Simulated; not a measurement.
# P8Fe2, r2SCAN: a self-consistent calculation at fixed positions

Program: an electronic-structure code (development build), plane waves with its own PAW datasets. The cell is a known structure type with other elements put in, then strained and with its atoms displaced. It was generated, and needn't be a real material.

## Input

Lengths are in Å, energies in eV and positions fractional. Keys for the starting density, mixing and convergence are left out.

```yaml
crystal:
  lattice:
    - [5.187779, 0.027319, -0.124427]
    - [0.027006, 5.022433, 0.030945]
    - [-1.322803, 0.03926, 7.481448]
  atoms:
    - { symbol: P, position: [0.737125, 0.281468, 0.739995] }
    - { symbol: P, position: [0.213708, 0.798603, 0.769748] }
    - { symbol: P, position: [0.248233, 0.68687, 0.252781] }
    - { symbol: P, position: [0.73909, 0.190669, 0.226454] }
    - { symbol: P, position: [0.650821, 0.89915, 0.382921] }
    - { symbol: P, position: [0.391127, 0.432072, 0.107063] }
    - { symbol: P, position: [0.402997, 0.133927, 0.592516] }
    - { symbol: P, position: [0.603243, 0.593866, 0.923119] }
    - { symbol: Fe, position: [0.964013, 0.025175, 0.00849] }
    - { symbol: Fe, position: [0.00016, 0.493259, 0.491129] }
kpoints:
  mp_grid: { grid: [4, 4, 3], shift: [0.5, 0.5, 0.0] }
magnetization:
  spin_polarized: false
scf:
  occupations: { method: fermi_dirac }
  lower_state_search: "off"
hamiltonian:
  pseudopotentials: { kind: paw }
  xc: r2scan
basis:
  ecutwfc: 500
```

## Result

- Free energy: -15040.8196 eV per cell, -1504.0820 eV per atom (its zero depends on the PAW datasets)
- Energy extrapolated to zero smearing: -15040.8082 eV per cell
- Valence electrons: 72
- k-points at the start of the run: 24
- Spin: not polarised

Electrons near each atom are the smooth valence density's integral over a sphere (radii in Å: P 1.39, Fe 1.40). The spheres may overlap, only waves up to 11 Å⁻¹ are summed, and the values aren't ionic charges.

| Atom | Electrons |
|---|---|
| P 1 | 4.78 |
| P 2 | 4.31 |
| P 3 | 4.83 |
| P 4 | 5.00 |
| P 5 | 4.70 |
| P 6 | 5.23 |
| P 7 | 4.62 |
| P 8 | 4.71 |
| Fe 9 | 15.30 |
| Fe 10 | 15.14 |

Long-wave Fourier components of the smooth valence density, as its integral over the cell times exp(-iG·r), in electrons:

| h k l | d, Å | Re | Im |
|---|---|---|---|
| 0 0 1 | 7.447 | 1.20 | -2.80 |
| 1 0 0 | 5.087 | 17.8 | 3.90 |
| 0 1 0 | 5.022 | -0.80 | -2.97 |
| 1 0 -1 | 4.650 | -1.51 | 3.44 |
| 0 1 1 | 4.188 | 20.0 | -0.01 |
| 0 1 -1 | 4.139 | 18.5 | -0.90 |
| 1 0 1 | 3.860 | -0.27 | 1.91 |
| 0 0 2 | 3.724 | 18.5 | -0.50 |
| 1 1 0 | 3.597 | 6.42 | 3.09 |
| 1 -1 0 | 3.551 | -5.31 | 5.51 |
| 1 1 -1 | 3.419 | 24.8 | -0.05 |
| 1 -1 -1 | 3.406 | 20.3 | 4.82 |
| 1 0 -2 | 3.335 | 24.8 | 1.91 |
| 1 1 1 | 3.085 | 31.2 | 0.61 |

This state isn't known to be the ground state.
